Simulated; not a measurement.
# SnSbFe4Ga8, r2SCAN: a self-consistent calculation at fixed positions

Program: an electronic-structure code (development build), plane waves with its own PAW datasets. The cell is a crystal's, with a point defect. It was generated, and needn't be a real material.

## Input

Lengths are in Å, energies in eV and positions fractional. Keys for the starting density, mixing and convergence are left out.

```yaml
crystal:
  lattice:
    - [0.010255, 5.061879, 5.030914]
    - [5.07973, 0.005918, 5.035252]
    - [5.107364, 5.093851, -0.021717]
  atoms:
    - { symbol: Sn, position: [0.115785, 0.111335, 0.136616] }
    - { symbol: Sb, position: [0.871842, 0.862525, 0.872162] }
    - { symbol: Fe, position: [0.50689, 0.492694, 0.496901] }
    - { symbol: Fe, position: [0.993225, 0.493057, 0.504766] }
    - { symbol: Fe, position: [0.490238, 0.502592, 0.993875] }
    - { symbol: Fe, position: [0.494464, 0.99459, 0.499113] }
    - { symbol: Ga, position: [0.247424, 0.249, 0.237005] }
    - { symbol: Ga, position: [0.246736, 0.753007, 0.745059] }
    - { symbol: Ga, position: [0.2527, 0.246797, 0.754774] }
    - { symbol: Ga, position: [0.747699, 0.236778, 0.751761] }
    - { symbol: Ga, position: [0.749372, 0.23611, 0.251991] }
    - { symbol: Ga, position: [0.77245, 0.736458, 0.744485] }
    - { symbol: Ga, position: [0.248079, 0.765945, 0.242954] }
    - { symbol: Ga, position: [0.7617, 0.751195, 0.246858] }
kpoints:
  mp_grid: { grid: [3, 3, 3], shift: [0.5, 0.5, 0.0] }
magnetization:
  spin_polarized: false
scf:
  occupations: { method: fermi_dirac }
  lower_state_search: "off"
hamiltonian:
  pseudopotentials: { kind: paw }
  xc: r2scan
basis:
  ecutwfc: 500
```

## Result

- Free energy: -60782.5783 eV per cell, -4341.6127 eV per atom (its zero depends on the PAW datasets)
- Energy extrapolated to zero smearing: -60782.4047 eV per cell
- Valence electrons: 197
- k-points at the start of the run: 14
- Spin: not polarised

Electrons near each atom are the smooth valence density's integral over a sphere (radii in Å: Sn 1.40, Sb 1.40, Fe 1.40, Ga 1.40). The spheres may overlap, only waves up to 11 Å⁻¹ are summed, and the values aren't ionic charges.

| Atom | Electrons |
|---|---|
| Sn 1 | 13.55 |
| Sb 2 | 14.27 |
| Fe 3 | 15.50 |
| Fe 4 | 15.51 |
| Fe 5 | 15.48 |
| Fe 6 | 15.51 |
| Ga 7 | 12.31 |
| Ga 8 | 12.37 |
| Ga 9 | 12.20 |
| Ga 10 | 12.34 |
| Ga 11 | 12.37 |
| Ga 12 | 12.51 |
| Ga 13 | 12.53 |
| Ga 14 | 12.32 |

Long-wave Fourier components of the smooth valence density, as its integral over the cell times exp(-iG·r), in electrons:

| h k l | d, Å | Re | Im |
|---|---|---|---|
| 0 0 1 | 5.884 | -11.3 | 0.83 |
| 1 1 1 | 5.851 | 9.21 | 1.64 |
| 0 1 0 | 5.842 | -8.98 | 1.43 |
| 1 0 0 | 5.835 | -8.75 | 0.97 |
| 0 1 1 | 5.088 | -0.94 | -2.09 |
| 1 0 1 | 5.075 | -0.48 | -1.78 |
| 1 1 0 | 5.044 | 0.41 | 1.73 |
| 1 1 2 | 3.607 | -19.8 | -1.68 |
| 1 0 -1 | 3.588 | 19.4 | -2.10 |
| 0 1 -1 | 3.587 | 19.5 | 4.23 |
| 1 -1 0 | 3.580 | 19.3 | -4.16 |
| 1 2 1 | 3.576 | -19.4 | -2.36 |
| 2 1 1 | 3.568 | -19.3 | -2.79 |
| 0 1 2 | 3.076 | -37.0 | -0.89 |

This state isn't known to be the ground state.
